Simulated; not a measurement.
# Os2Sb4, PBE: a self-consistent calculation at fixed positions

Program: an electronic-structure code (development build), plane waves with its own PAW datasets. The cell is a crystal's, with a point defect. It was generated, and needn't be a real material.

## Input

Lengths are in Å, energies in eV and positions fractional. Keys for the starting density, mixing and convergence are left out.

```yaml
crystal:
  lattice:
    - [5.826869, 0.007393, -0.010027]
    - [0.00832, 6.540442, 0.017106]
    - [-0.005421, 0.008218, 3.151199]
  atoms:
    - { symbol: Os, position: [0.186272, 0.351806, 0.002697] }
    - { symbol: Sb, position: [0.813493, 0.645529, 0.993432] }
    - { symbol: Sb, position: [0.677507, 0.152711, 0.509463] }
    - { symbol: Sb, position: [0.328262, 0.867187, 0.509034] }
    - { symbol: Os, position: [0.992704, 0.003184, 0.030304] }
    - { symbol: Sb, position: [0.502539, 0.495822, 0.493773] }
kpoints:
  mp_grid: { grid: [3, 3, 6], shift: [0.5, 0.5, 0.0] }
magnetization:
  spin_polarized: false
scf:
  occupations: { method: fermi_dirac }
  lower_state_search: "off"
hamiltonian:
  pseudopotentials: { kind: paw }
  xc: pbe
basis:
  ecutwfc: 420
```

## Result

- Free energy: -48699.7005 eV per cell, -8116.6167 eV per atom (its zero depends on the PAW datasets)
- Energy extrapolated to zero smearing: -48699.6182 eV per cell
- Valence electrons: 92
- k-points at the start of the run: 28
- Spin: not polarised

Electrons near each atom are the smooth valence density's integral over a sphere (radii in Å: Os 1.40, Sb 1.40). The spheres may overlap, only waves up to 11 Å⁻¹ are summed, and the values aren't ionic charges.

| Atom | Electrons |
|---|---|
| Os 1 | 14.79 |
| Sb 2 | 13.45 |
| Sb 3 | 13.48 |
| Sb 4 | 13.35 |
| Os 5 | 15.11 |
| Sb 6 | 13.82 |

Long-wave Fourier components of the smooth valence density, as its integral over the cell times exp(-iG·r), in electrons:

| h k l | d, Å | Re | Im |
|---|---|---|---|
| 0 1 0 | 6.540 | 0.88 | -2.58 |
| 1 0 0 | 5.827 | -0.34 | 0.15 |
| 1 1 0 | 4.356 | 9.93 | -0.26 |
| 1 -1 0 | 4.345 | 12.9 | -0.06 |
| 0 2 0 | 3.270 | 9.97 | 0.98 |
| 0 0 1 | 3.151 | 0.55 | -0.91 |
| 2 0 0 | 2.913 | -4.81 | 0.78 |
| 1 2 0 | 2.855 | 29.8 | -2.26 |
| 1 -2 0 | 2.849 | -29.7 | 0.21 |
| 0 1 1 | 2.845 | -4.28 | -0.23 |
| 0 1 -1 | 2.833 | -3.51 | 1.40 |
| 1 0 -1 | 2.776 | 30.9 | 1.74 |
| 1 0 1 | 2.768 | 30.1 | -1.53 |
| 2 1 0 | 2.664 | -18.3 | 2.15 |

This state isn't known to be the ground state.
